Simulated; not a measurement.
# Ru3AgB, HSE06: a self-consistent calculation at fixed positions

Program: an electronic-structure code (development build), plane waves with its own PAW datasets. The cell is a known structure type with other elements put in, then strained and with its atoms displaced. It was generated, and needn't be a real material.

## Input

Lengths are in Å, energies in eV and positions fractional. Keys for the starting density, mixing and convergence are left out.

```yaml
crystal:
  lattice:
    - [4.066819, -0.026157, 0.003313]
    - [-0.026157, 4.082531, 0.017188]
    - [0.003313, 0.017188, 4.051249]
  atoms:
    - { symbol: Ru, position: [0.996485, 0.495405, 0.495832], spin: 2.0 }
    - { symbol: Ru, position: [0.489893, 0.002388, 0.498848], spin: 2.0 }
    - { symbol: Ru, position: [0.509249, 0.497411, 0.997965], spin: 2.0 }
    - { symbol: Ag, position: [0.0031, 0.002423, 0.002219] }
    - { symbol: B, position: [0.498357, 0.507304, 0.49158] }
kpoints:
  mp_grid: { grid: [5, 5, 5], shift: [0, 0, 0] }
magnetization:
  spin_polarized: true
scf:
  occupations: { method: fermi_dirac }
hamiltonian:
  pseudopotentials: { kind: paw }
  xc: hse06
basis:
  ecutwfc: 420
```

## Result

- Free energy: -25389.0385 eV per cell, -5077.8077 eV per atom (its zero depends on the PAW datasets)
- Energy extrapolated to zero smearing: -25388.9893 eV per cell
- Valence electrons: 70
- k-points at the start of the run: 63
- Spin: collinear
- Total spin moment of the cell: about 3.1 μB

Electrons near each atom are the smooth valence density's integral over a sphere (radii in Å: Ru 1.40, Ag 1.40, B 1.15). The spheres may overlap, only waves up to 11 Å⁻¹ are summed, and the values aren't ionic charges. The spin moments are the program's own, from other spheres that don't overlap.

| Atom | Electrons | Spin moment, μB |
|---|---|---|
| Ru 1 | 15.33 | 0.80 |
| Ru 2 | 15.32 | 0.79 |
| Ru 3 | 15.34 | 0.78 |
| Ag 4 | 18.25 | 0.12 |
| B 5 | 3.89 | -0.05 |

Long-wave Fourier components of the smooth valence density, as its integral over the cell times exp(-iG·r), in electrons:

| h k l | d, Å | Re | Im |
|---|---|---|---|
| 0 1 0 | 4.082 | 1.11 | -0.86 |
| 1 0 0 | 4.067 | 1.15 | -0.11 |
| 0 0 1 | 4.051 | 1.13 | -0.56 |
| 1 -1 0 | 2.900 | 4.35 | -1.34 |
| 0 1 1 | 2.888 | 4.32 | -0.03 |
| 1 0 1 | 2.873 | 4.31 | 0.30 |
| 1 0 -1 | 2.868 | 4.32 | 1.07 |
| 0 1 -1 | 2.863 | 4.31 | 0.04 |
| 1 1 0 | 2.863 | 4.32 | -1.77 |
| 1 -1 -1 | 2.363 | 31.3 | -0.26 |
| 1 -1 1 | 2.353 | 31.2 | 0.03 |
| 1 1 1 | 2.346 | 31.1 | 0.25 |
| 1 1 -1 | 2.330 | 30.8 | -0.04 |
| 0 2 0 | 2.041 | 27.0 | 0.04 |

This state isn't known to be the ground state.
